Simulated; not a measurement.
# Co2C2O6, r2SCAN +U: a self-consistent calculation at fixed positions

Program: an electronic-structure code (development build), plane waves with its own PAW datasets. The cell is strained, with displaced atoms. It was generated, and needn't be a real material. It carries a charge of +2 e.

## Input

Lengths are in Å, energies in eV and positions fractional. Keys for the starting density, mixing and convergence are left out.

```yaml
crystal:
  lattice:
    - [4.7966, 0.010538, -0.024235]
    - [-2.389174, 4.155782, 0.020414]
    - [-0.032013, -2.763781, 5.083684]
  atoms:
    - { symbol: Co, position: [0.990119, 0.992548, 0.982976] }
    - { symbol: Co, position: [0.510126, 0.017892, 0.519376] }
    - { symbol: C, position: [0.241378, 0.489149, 0.749142] }
    - { symbol: C, position: [0.765307, 0.48055, 0.24521] }
    - { symbol: O, position: [0.538646, 0.51378, 0.748077] }
    - { symbol: O, position: [0.23273, 0.758255, 0.732472] }
    - { symbol: O, position: [0.000441, 0.208565, 0.75678] }
    - { symbol: O, position: [0.481267, 0.509319, 0.258547] }
    - { symbol: O, position: [0.74165, 0.220152, 0.261845] }
    - { symbol: O, position: [0.033707, 0.78079, 0.25991] }
kpoints:
  mp_grid: { grid: [5, 5, 4], shift: [0.0, 0.0, 0.0] }
magnetization:
  spin_polarized: true
scf:
  occupations: { method: fermi_dirac }
hamiltonian:
  pseudopotentials: { kind: paw }
  xc: r2scan
  hubbard:
    projectors: all-electron-ortho-atomic
    sites: [{ species: Co, l: d, u: 6.36, j: 0.46 }]
total_charge: 2
basis:
  ecutwfc: 500
```

## Result

- Free energy: -14185.2824 eV per cell, -1418.5282 eV per atom (its zero depends on the PAW datasets)
- Energy extrapolated to zero smearing: -14185.2485 eV per cell
- Valence electrons: 76
- k-points at the start of the run: 51
- Spin: collinear
- Total spin moment of the cell: about 4.0 μB

Electrons near each atom are the smooth valence density's integral over a sphere (radii in Å: Co 1.39, C 1.06, O 0.95). The spheres may overlap, only waves up to 11 Å⁻¹ are summed, and the values aren't ionic charges. The spin moments are the program's own, from other spheres that don't overlap.

| Atom | Electrons | Spin moment, μB |
|---|---|---|
| Co 1 | 15.92 | 2.57 |
| Co 2 | 15.81 | 2.65 |
| C 3 | 5.29 | 0.02 |
| C 4 | 5.36 | 0.02 |
| O 5 | 5.74 | -0.24 |
| O 6 | 5.77 | -0.16 |
| O 7 | 5.90 | -0.10 |
| O 8 | 5.55 | -0.46 |
| O 9 | 5.94 | -0.07 |
| O 10 | 5.75 | -0.18 |

Long-wave Fourier components of the smooth valence density, as the integral over the cell of the density times exp(-iG·r), in electrons:

| h k l | d, Å | Re | Im |
|---|---|---|---|
| 0 0 1 | 5.089 | -1.37 | 3.40 |
| 1 -1 0 | 4.014 | 0.60 | -0.61 |
| 0 1 -1 | 4.010 | 0.56 | -1.30 |
| 1 0 0 | 4.010 | 0.85 | 1.30 |
| 1 0 -1 | 3.666 | 15.3 | -0.36 |
| 0 1 0 | 3.660 | 15.7 | -0.47 |
| 1 -1 1 | 3.628 | 16.0 | 3.13 |
| 1 -1 -1 | 2.824 | 33.5 | -0.45 |
| 0 1 -2 | 2.807 | 31.2 | -0.71 |
| 1 0 1 | 2.804 | 33.1 | 0.79 |
| 0 0 2 | 2.545 | -4.10 | 0.44 |
| 1 0 -2 | 2.470 | 0.64 | -3.85 |
| 0 1 1 | 2.466 | -0.01 | 3.41 |
| 1 -1 2 | 2.446 | -0.84 | 5.40 |

This state isn't known to be the ground state.
